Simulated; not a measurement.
# InNSi3, ωPBEh: a self-consistent calculation at fixed positions

Program: an electronic-structure code (development build), plane waves with its own PAW datasets. The cell is a known structure type with other elements put in, then strained and with its atoms displaced. It was generated, and needn't be a real material.

## Input

Lengths are in Å, energies in eV and positions fractional. Keys for the starting density, mixing and convergence are left out.

```yaml
crystal:
  lattice:
    - [4.278271, 0.012613, 0.054603]
    - [0.012613, 4.272225, -0.065803]
    - [0.054603, -0.065803, 4.321498]
  atoms:
    - { symbol: In, position: [0.017163, 0.988685, 0.978429] }
    - { symbol: "N", position: [0.463726, 0.498665, 0.506223] }
    - { symbol: Si, position: [0.501561, 0.475507, 0.019808] }
    - { symbol: Si, position: [0.957634, 0.493903, 0.510656] }
    - { symbol: Si, position: [0.481317, 0.987772, 0.515735] }
kpoints:
  mp_grid: { grid: [3, 3, 3], shift: [0, 0, 0] }
magnetization:
  spin_polarized: false
scf:
  occupations: { method: methfessel_paxton, width: 0.2302 }
hamiltonian:
  pseudopotentials: { kind: paw }
  xc: wpbeh
basis:
  ecutwfc: 420
```

## Result

The hybrid ran on the mesh above. Its free energy and density were then corrected to a 4×4×4 mesh, by adding the change that a PBE run showed between the two meshes.

- Free energy: -7888.8797 eV per cell, -1577.7759 eV per atom (its zero depends on the PAW datasets)
- Valence electrons: 30
- k-points at the start of the run: 14
- Spin: not polarised

Electrons near each atom are the smooth valence density's integral over a sphere (radii in Å: In 1.40, N 1.02, Si 1.40). The spheres may overlap, only waves up to 11 Å⁻¹ are summed, and the values aren't ionic charges.

| Atom | Electrons |
|---|---|
| In 1 | 11.46 |
| N 2 | 4.95 |
| Si 3 | 3.14 |
| Si 4 | 3.17 |
| Si 5 | 3.18 |

Long-wave Fourier components of the smooth valence density, as its integral over the cell times exp(-iG·r), in electrons:

| h k l | d, Å | Re | Im |
|---|---|---|---|
| 0 0 1 | 4.319 | 3.35 | 1.58 |
| 1 0 0 | 4.277 | 3.42 | -1.66 |
| 0 1 0 | 4.271 | 3.43 | 0.41 |
| 0 1 -1 | 3.084 | 10.1 | -0.70 |
| 1 0 1 | 3.079 | 10.1 | 0.81 |
| 1 1 0 | 3.032 | 9.97 | 0.16 |
| 1 -1 0 | 3.012 | 9.78 | -1.05 |
| 1 0 -1 | 3.001 | 9.63 | -1.16 |
| 0 1 1 | 2.991 | 9.76 | 1.41 |
| 1 -1 1 | 2.518 | 4.90 | -0.91 |
| 1 1 -1 | 2.486 | 4.64 | -1.45 |
| 1 1 1 | 2.477 | 4.68 | 0.20 |
| 1 -1 -1 | 2.426 | 4.18 | -2.46 |
| 0 0 2 | 2.159 | 7.88 | 1.13 |

This state isn't known to be the ground state.
